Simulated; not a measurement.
# B4Cu4Nb5, a composed functional: a self-consistent calculation at fixed positions

Program: an electronic-structure code (development build), plane waves with its own PAW datasets. The cell is a known structure type with other elements put in, at an estimated volume. It was generated, and needn't be a real material.

## Input

Lengths are in Å, energies in eV and positions fractional. Keys for the starting density, mixing and convergence are left out.

```yaml
crystal:
  lattice:
    - [0.0, 0.0, 3.361783]
    - [4.757702, -4.757702, 1.680892]
    - [4.757702, 4.757702, -1.680892]
  atoms:
    - { symbol: B, position: [0.2481, 0.1923, 0.6885] }
    - { symbol: B, position: [0.4404, 0.3115, 0.1923] }
    - { symbol: B, position: [0.7519, 0.8077, 0.3115] }
    - { symbol: B, position: [0.5596, 0.6885, 0.8077] }
    - { symbol: Cu, position: [0.39695, 0.68469, 0.47859] }
    - { symbol: Cu, position: [0.08164, 0.52141, 0.68469] }
    - { symbol: Cu, position: [0.60305, 0.31531, 0.52141] }
    - { symbol: Cu, position: [0.91836, 0.47859, 0.31531] }
    - { symbol: Nb, position: [0.12863, 0.06713, 0.32439] }
    - { symbol: Nb, position: [0.19576, 0.67561, 0.06713] }
    - { symbol: Nb, position: [0.87137, 0.93287, 0.67561] }
    - { symbol: Nb, position: [0.80424, 0.32439, 0.93287] }
    - { symbol: Nb, position: [0.5, 0.0, 0.0] }
kpoints:
  mp_grid: { grid: [6, 3, 3], shift: [0.5, 0.0, 0.0] }
magnetization:
  spin_polarized: false
scf:
  occupations: { method: fermi_dirac }
  lower_state_search: "off"
hamiltonian:
  pseudopotentials: { kind: paw }
  xc: { exchange: slater, correlation: lda }
basis:
  ecutwfc: 420
```

## Result

- Free energy: -49039.2628 eV per cell, -3772.2510 eV per atom (its zero depends on the PAW datasets)
- Energy extrapolated to zero smearing: -49039.1435 eV per cell
- Valence electrons: 153
- k-points at the start of the run: 27
- Spin: not polarised

Electrons near each atom are the smooth valence density's integral over a sphere (radii in Å: B 1.15, Cu 1.40, Nb 1.40). The spheres may overlap, only waves up to 11 Å⁻¹ are summed, and the values aren't ionic charges.

| Atom | Electrons |
|---|---|
| B 1 | 2.94 |
| B 2 | 2.94 |
| B 3 | 2.94 |
| B 4 | 2.94 |
| Cu 5 | 19.31 |
| Cu 6 | 19.31 |
| Cu 7 | 19.31 |
| Cu 8 | 19.31 |
| Nb 9 | 11.52 |
| Nb 10 | 11.52 |
| Nb 11 | 11.52 |
| Nb 12 | 11.52 |
| Nb 13 | 11.83 |

Long-wave Fourier components of the smooth valence density, as its integral over the cell times exp(-iG·r), in electrons:

| h k l | d, Å | Re | Im |
|---|---|---|---|
| 0 0 1 | 6.728 | -28.1 | 0.00 |
| 0 1 0 | 6.728 | -28.1 | 0.00 |
| 0 1 1 | 4.758 | 19.3 | 0.00 |
| 0 1 -1 | 4.758 | 19.3 | 0.00 |
| 0 0 2 | 3.364 | 12.7 | 0.00 |
| 0 2 0 | 3.364 | 12.7 | 0.00 |
| 1 0 0 | 3.170 | 6.93 | 0.00 |
| 1 0 -1 | 3.170 | 6.93 | 0.00 |
| 1 1 0 | 3.170 | 6.94 | 0.00 |
| 1 1 -1 | 3.170 | 6.93 | 0.00 |
| 0 1 -2 | 3.009 | -1.83 | 0.00 |
| 0 2 1 | 3.009 | -1.83 | 0.00 |
| 0 2 -1 | 3.009 | 9.65 | 0.00 |
| 0 1 2 | 3.009 | 9.65 | 0.00 |

This state isn't known to be the ground state.
